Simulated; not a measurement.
# Ru2EuGe2, PBE: a self-consistent calculation at fixed positions

Program: an electronic-structure code (development build), plane waves with its own PAW datasets. The cell is a known structure type with other elements put in, then strained and with its atoms displaced. It was generated, and needn't be a real material.

## Input

Lengths are in Å, energies in eV and positions fractional. Keys for the starting density, mixing and convergence are left out.

```yaml
crystal:
  lattice:
    - [0.003363, 4.408325, 0.046775]
    - [4.389963, 0.003363, 0.003538]
    - [2.192505, 2.150862, -5.078789]
  atoms:
    - { symbol: Ru, position: [0.69723, 0.259504, 0.474377] }
    - { symbol: Ru, position: [0.242997, 0.738343, 0.491004] }
    - { symbol: Eu, position: [0.001309, 0.000564, 0.964083] }
    - { symbol: Ge, position: [0.394688, 0.370784, 0.213662] }
    - { symbol: Ge, position: [0.627264, 0.587421, 0.768407] }
kpoints:
  mp_grid: { grid: [5, 5, 4], shift: [0.0, 0.0, 0.0] }
magnetization:
  spin_polarized: false
scf:
  occupations: { method: fermi_dirac }
  lower_state_search: "off"
hamiltonian:
  pseudopotentials: { kind: paw }
  xc: pbe
basis:
  ecutwfc: 420
```

## Result

- Free energy: -29108.7423 eV per cell, -5821.7485 eV per atom (its zero depends on the PAW datasets)
- Energy extrapolated to zero smearing: -29108.2846 eV per cell
- Valence electrons: 77
- k-points at the start of the run: 51
- Spin: not polarised

Electrons near each atom are the smooth valence density's integral over a sphere (radii in Å: Ru 1.40, Eu 1.40, Ge 1.40). The spheres may overlap, only waves up to 11 Å⁻¹ are summed, and the values aren't ionic charges.

| Atom | Electrons |
|---|---|
| Ru 1 | 15.04 |
| Ru 2 | 15.02 |
| Eu 3 | 14.69 |
| Ge 4 | 13.37 |
| Ge 5 | 13.23 |

Long-wave Fourier components of the smooth valence density, as its integral over the cell times exp(-iG·r), in electrons:

| h k l | d, Å | Re | Im |
|---|---|---|---|
| 0 0 1 | 5.103 | -9.24 | 0.36 |
| 1 0 0 | 4.078 | -8.00 | 0.40 |
| 0 1 0 | 4.035 | -6.84 | -2.33 |
| 0 1 1 | 4.030 | -4.51 | -0.46 |
| 1 0 1 | 4.015 | -1.34 | 4.16 |
| 1 1 1 | 3.113 | 10.4 | -1.51 |
| 1 -1 0 | 3.108 | 10.0 | -7.54 |
| 1 0 -1 | 2.721 | 19.7 | -3.10 |
| 0 1 -1 | 2.691 | 19.2 | -1.52 |
| 0 1 2 | 2.687 | 17.5 | 6.14 |
| 1 1 0 | 2.677 | 28.3 | 3.42 |
| 1 -1 -1 | 2.671 | 27.3 | -1.24 |
| 1 0 2 | 2.666 | 12.3 | 2.36 |
| 1 1 2 | 2.638 | 26.1 | 10.8 |

This state isn't known to be the ground state.
